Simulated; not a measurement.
# Sc5Sn2B2, LDA: a self-consistent calculation at fixed positions

Program: an electronic-structure code (development build), plane waves with its own PAW datasets. The cell is a crystal's, with a point defect. It was generated, and needn't be a real material.

## Input

Lengths are in Å, energies in eV and positions fractional. Keys for the starting density, mixing and convergence are left out.

```yaml
crystal:
  lattice:
    - [4.56576, 0.005634, -4.595932]
    - [-0.018345, 4.614843, -0.023979]
    - [4.486116, -0.042324, 4.516289]
  atoms:
    - { symbol: Sc, position: [0.23335, 0.504142, 0.763725] }
    - { symbol: Sc, position: [0.740132, 0.494799, 0.250533] }
    - { symbol: Sc, position: [0.006767, 0.992868, 0.51781] }
    - { symbol: Sc, position: [0.493276, 0.978587, 0.983349] }
    - { symbol: Sc, position: [0.273285, 0.475876, 0.232261] }
    - { symbol: Sn, position: [0.982643, 0.952024, 0.980511] }
    - { symbol: Sn, position: [0.504022, 0.006466, 0.475965] }
    - { symbol: B, position: [0.005338, 0.502726, 0.493459] }
    - { symbol: B, position: [0.488504, 0.506745, 0.002482] }
kpoints:
  mp_grid: { grid: [3, 4, 3], shift: [0.5, 0.5, 0.0] }
magnetization:
  spin_polarized: false
scf:
  occupations: { method: fermi_dirac }
  lower_state_search: "off"
hamiltonian:
  pseudopotentials: { kind: paw }
  xc: lda
basis:
  ecutwfc: 420
```

## Result

- Free energy: -22505.1643 eV per cell, -2500.5738 eV per atom (its zero depends on the PAW datasets)
- Energy extrapolated to zero smearing: -22505.0505 eV per cell
- Valence electrons: 89
- k-points at the start of the run: 18
- Spin: not polarised

Electrons near each atom are the smooth valence density's integral over a sphere (radii in Å: Sc 1.40, Sn 1.40, B 1.15). The spheres may overlap, only waves up to 11 Å⁻¹ are summed, and the values aren't ionic charges.

| Atom | Electrons |
|---|---|
| Sc 1 | 9.73 |
| Sc 2 | 9.66 |
| Sc 3 | 9.64 |
| Sc 4 | 9.67 |
| Sc 5 | 9.83 |
| Sn 6 | 12.33 |
| Sn 7 | 12.34 |
| B 8 | 2.76 |
| B 9 | 2.98 |

Long-wave Fourier components of the smooth valence density, as its integral over the cell times exp(-iG·r), in electrons:

| h k l | d, Å | Re | Im |
|---|---|---|---|
| 1 0 0 | 6.478 | -1.07 | -8.81 |
| 0 0 1 | 6.365 | 1.90 | -7.87 |
| 0 1 0 | 4.614 | 8.15 | 3.15 |
| 1 0 -1 | 4.555 | -8.07 | -6.46 |
| 1 0 1 | 4.525 | 8.36 | 4.69 |
| 1 1 0 | 3.761 | -0.54 | 10.8 |
| 0 1 -1 | 3.760 | 0.20 | -4.81 |
| 1 -1 0 | 3.756 | 1.29 | 5.33 |
| 0 1 1 | 3.713 | -4.02 | 12.5 |
| 1 1 -1 | 3.259 | 13.6 | 1.74 |
| 1 -1 1 | 3.244 | 0.66 | 0.59 |
| 2 0 0 | 3.239 | 14.2 | 1.31 |
| 1 -1 -1 | 3.225 | 14.0 | 1.80 |
| 1 1 1 | 3.218 | -0.15 | 4.28 |

This state isn't known to be the ground state.
